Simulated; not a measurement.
# Ti6Si2C4, r2SCAN: a self-consistent calculation at fixed positions

Program: an electronic-structure code (development build), plane waves with its own PAW datasets. The cell is a known structure type with other elements put in, then strained and with its atoms displaced. It was generated, and needn't be a real material.

## Input

Lengths are in Å, energies in eV and positions fractional. Keys for the starting density, mixing and convergence are left out.

```yaml
crystal:
  lattice:
    - [1.525829, 2.754259, 0.031818]
    - [-1.654614, 2.828613, -0.014882]
    - [0.269184, 0.05636, 17.855271]
  atoms:
    - { symbol: Ti, position: [0.992684, 0.000384, 5.3e-05] }
    - { symbol: Ti, position: [0.010696, 0.957864, 0.501375] }
    - { symbol: Ti, position: [0.663667, 0.65994, 0.134067] }
    - { symbol: Ti, position: [0.302033, 0.316201, 0.636596] }
    - { symbol: Ti, position: [0.684898, 0.665167, 0.366056] }
    - { symbol: Ti, position: [0.352065, 0.332569, 0.858792] }
    - { symbol: Si, position: [0.97598, 0.023296, 0.244688] }
    - { symbol: Si, position: [0.978716, 0.017815, 0.747367] }
    - { symbol: C, position: [0.357506, 0.321935, 0.073747] }
    - { symbol: C, position: [0.711696, 0.640694, 0.570449] }
    - { symbol: C, position: [0.317424, 0.352192, 0.427554] }
    - { symbol: C, position: [0.652055, 0.692345, 0.926638] }
kpoints:
  mp_grid: { grid: [7, 6, 1], shift: [0.5, 0.5, 0.5] }
magnetization:
  spin_polarized: false
scf:
  occupations: { method: fermi_dirac }
  lower_state_search: "off"
hamiltonian:
  pseudopotentials: { kind: paw }
  xc: r2scan
basis:
  ecutwfc: 500
```

## Result

- Free energy: -17320.6774 eV per cell, -1443.3898 eV per atom (its zero depends on the PAW datasets)
- Energy extrapolated to zero smearing: -17320.5935 eV per cell
- Valence electrons: 96
- k-points at the start of the run: 21
- Spin: not polarised

Electrons near each atom are the smooth valence density's integral over a sphere (radii in Å: Ti 1.40, Si 1.40, C 1.06). The spheres may overlap, only waves up to 11 Å⁻¹ are summed, and the values aren't ionic charges.

| Atom | Electrons |
|---|---|
| Ti 1 | 11.13 |
| Ti 2 | 11.21 |
| Ti 3 | 11.19 |
| Ti 4 | 11.13 |
| Ti 5 | 11.09 |
| Ti 6 | 11.03 |
| Si 7 | 3.20 |
| Si 8 | 3.30 |
| C 9 | 3.89 |
| C 10 | 3.89 |
| C 11 | 3.88 |
| C 12 | 3.80 |

Long-wave Fourier components of the smooth valence density, as the integral over the cell of the density times exp(-iG·r), in electrons:

| h k l | d, Å | Re | Im |
|---|---|---|---|
| 0 0 1 | 17.849 | -0.25 | 0.52 |
| 0 0 2 | 8.925 | 18.3 | -0.62 |
| 0 0 3 | 5.950 | -0.89 | -1.41 |
| 0 0 4 | 4.462 | -15.7 | -0.88 |
| 0 0 5 | 3.570 | 1.01 | -0.50 |
| 0 0 6 | 2.975 | 15.5 | -0.20 |
| 0 1 0 | 2.817 | -2.69 | 1.01 |
| 0 1 -1 | 2.793 | -13.9 | -2.20 |
| 1 1 0 | 2.789 | -4.23 | 1.27 |
| 0 1 1 | 2.773 | 15.2 | -0.69 |
| 1 1 1 | 2.759 | -11.0 | -1.30 |
| 1 1 -1 | 2.753 | 16.1 | 0.31 |
| 1 0 0 | 2.707 | -1.34 | 0.46 |
| 0 1 -2 | 2.705 | 11.6 | 3.16 |

This state isn't known to be the ground state.
